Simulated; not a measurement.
# YSe4La3, PBE: a self-consistent calculation at fixed positions

Program: an electronic-structure code (development build), plane waves with its own PAW datasets. The cell is a known structure type with other elements put in, at an estimated volume. It was generated, and needn't be a real material.

## Input

Lengths are in Å, energies in eV and positions fractional. Keys for the starting density, mixing and convergence are left out.

```yaml
crystal:
  lattice:
    - [-3.976039, 3.976039, 3.976039]
    - [3.976039, -3.976039, 3.976039]
    - [3.976039, 3.976039, -3.976039]
  atoms:
    - { symbol: "Y", position: [0.0, 0.0, 0.0] }
    - { symbol: Se, position: [0.3804, 0.3804, 0.3804] }
    - { symbol: Se, position: [0.6196, 0.0, 0.0] }
    - { symbol: Se, position: [0.0, 0.0, 0.6196] }
    - { symbol: Se, position: [0.0, 0.6196, 0.0] }
    - { symbol: La, position: [0.0, 0.5, 0.5] }
    - { symbol: La, position: [0.5, 0.0, 0.5] }
    - { symbol: La, position: [0.5, 0.5, 0.0] }
kpoints:
  mp_grid: { grid: [3, 3, 3], shift: [0.5, 0.5, 0.5] }
magnetization:
  spin_polarized: false
scf:
  occupations: { method: fermi_dirac }
  lower_state_search: "off"
hamiltonian:
  pseudopotentials: { kind: paw }
  xc: pbe
basis:
  ecutwfc: 420
```

## Result

- Free energy: -44486.8407 eV per cell, -5560.8551 eV per atom (its zero depends on the PAW datasets)
- Energy extrapolated to zero smearing: -44486.7062 eV per cell
- Valence electrons: 108
- k-points at the start of the run: 4
- Spin: not polarised

Electrons near each atom are the smooth valence density's integral over a sphere (radii in Å: Y 1.40, Se 1.40, La 1.40). The spheres may overlap, only waves up to 11 Å⁻¹ are summed, and the values aren't ionic charges.

| Atom | Electrons |
|---|---|
| Y 1 | 9.15 |
| Se 2 | 15.01 |
| Se 3 | 15.01 |
| Se 4 | 15.01 |
| Se 5 | 15.01 |
| La 6 | 8.16 |
| La 7 | 8.16 |
| La 8 | 8.16 |

Long-wave Fourier components of the smooth valence density, as its integral over the cell times exp(-iG·r), in electrons:

| h k l | d, Å | Re | Im |
|---|---|---|---|
| 1 0 0 | 5.623 | 8.33 | 0.00 |
| 0 0 1 | 5.623 | 8.33 | 0.00 |
| 0 1 0 | 5.623 | 8.33 | 0.00 |
| 0 1 -1 | 5.623 | 8.33 | 0.00 |
| 1 0 -1 | 5.623 | 8.33 | 0.00 |
| 1 -1 0 | 5.623 | 8.33 | 0.00 |
| 1 1 -1 | 3.976 | -12.7 | 0.00 |
| 1 -1 1 | 3.976 | -12.7 | 0.00 |
| 1 -1 -1 | 3.976 | -12.7 | 0.00 |
| 1 0 1 | 3.246 | -3.22 | 27.2 |
| 1 1 0 | 3.246 | -3.22 | 27.2 |
| 0 1 1 | 3.246 | -3.22 | 27.2 |
| 0 1 -2 | 3.246 | -3.22 | 27.2 |
| 0 2 -1 | 3.246 | -3.22 | -27.2 |

This state isn't known to be the ground state.
